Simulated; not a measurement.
# NAgO2, r2SCAN with spin-orbit coupling: a self-consistent calculation at fixed positions

Program: an electronic-structure code (development build), plane waves with its own PAW datasets. The cell is strained, with displaced atoms. It was generated, and needn't be a real material.

## Input

Lengths are in Å, energies in eV and positions fractional. Keys for the starting density, mixing and convergence are left out.

```yaml
crystal:
  lattice:
    - [-1.792861, 3.157806, 2.623008]
    - [3.577085, -0.006508, 0.001871]
    - [1.781476, 3.151614, -2.623385]
  atoms:
    - { symbol: "N", position: [0.440626, 0.464441, 0.572402] }
    - { symbol: Ag, position: [0.009447, 0.973828, 0.006047] }
    - { symbol: O, position: [0.759016, 0.585263, 0.598804] }
    - { symbol: O, position: [0.392326, 0.570369, 0.261013] }
kpoints:
  mp_grid: { grid: [5, 6, 5], shift: [0.5, 0.5, 0.5] }
magnetization:
  noncollinear: true
  spin_orbit: true
scf:
  occupations: { method: fermi_dirac, width: 0.081 }
hamiltonian:
  pseudopotentials: { kind: paw_fr }
  xc: r2scan
basis:
  ecutwfc: 500
```

## Result

- Free energy: -9113.1793 eV per cell, -2278.2948 eV per atom (its zero depends on the PAW datasets)
- Energy extrapolated to zero smearing: -9113.1793 eV per cell
- Valence electrons: 36
- k-points at the start of the run: 75
- Spin: spinor wavefunctions, with every site's spin moment under 0.01 μB

Electrons near each atom are the smooth valence density's integral over a sphere (radii in Å: N 1.02, Ag 1.40, O 0.95). The spheres may overlap, only waves up to 11 Å⁻¹ are summed, and the values aren't ionic charges.

| Atom | Electrons |
|---|---|
| N 1 | 5.49 |
| Ag 2 | 17.81 |
| O 3 | 5.78 |
| O 4 | 5.78 |

Long-wave Fourier components of the smooth valence density, as the integral over the cell of the density times exp(-iG·r), in electrons:

| h k l | d, Å | Re | Im |
|---|---|---|---|
| 0 0 1 | 4.035 | 7.17 | -0.96 |
| 1 0 0 | 4.035 | 7.83 | -0.43 |
| 1 0 1 | 3.155 | 10.7 | -1.35 |
| 1 -1 0 | 3.117 | 19.9 | -2.33 |
| 0 1 1 | 3.107 | 20.0 | 0.69 |
| 0 1 0 | 2.957 | 1.77 | 5.36 |
| 1 -1 -1 | 2.954 | 2.02 | -0.56 |
| 1 0 -1 | 2.624 | 17.9 | -4.38 |
| 1 -1 1 | 2.161 | 10.4 | -0.10 |
| 2 -1 0 | 2.160 | 10.9 | -5.62 |
| 1 1 1 | 2.154 | 10.8 | -1.83 |
| 0 1 2 | 2.153 | 11.2 | 3.64 |
| 0 0 2 | 2.018 | 7.51 | -4.59 |
| 2 0 0 | 2.017 | 7.41 | 3.59 |

This state isn't known to be the ground state.
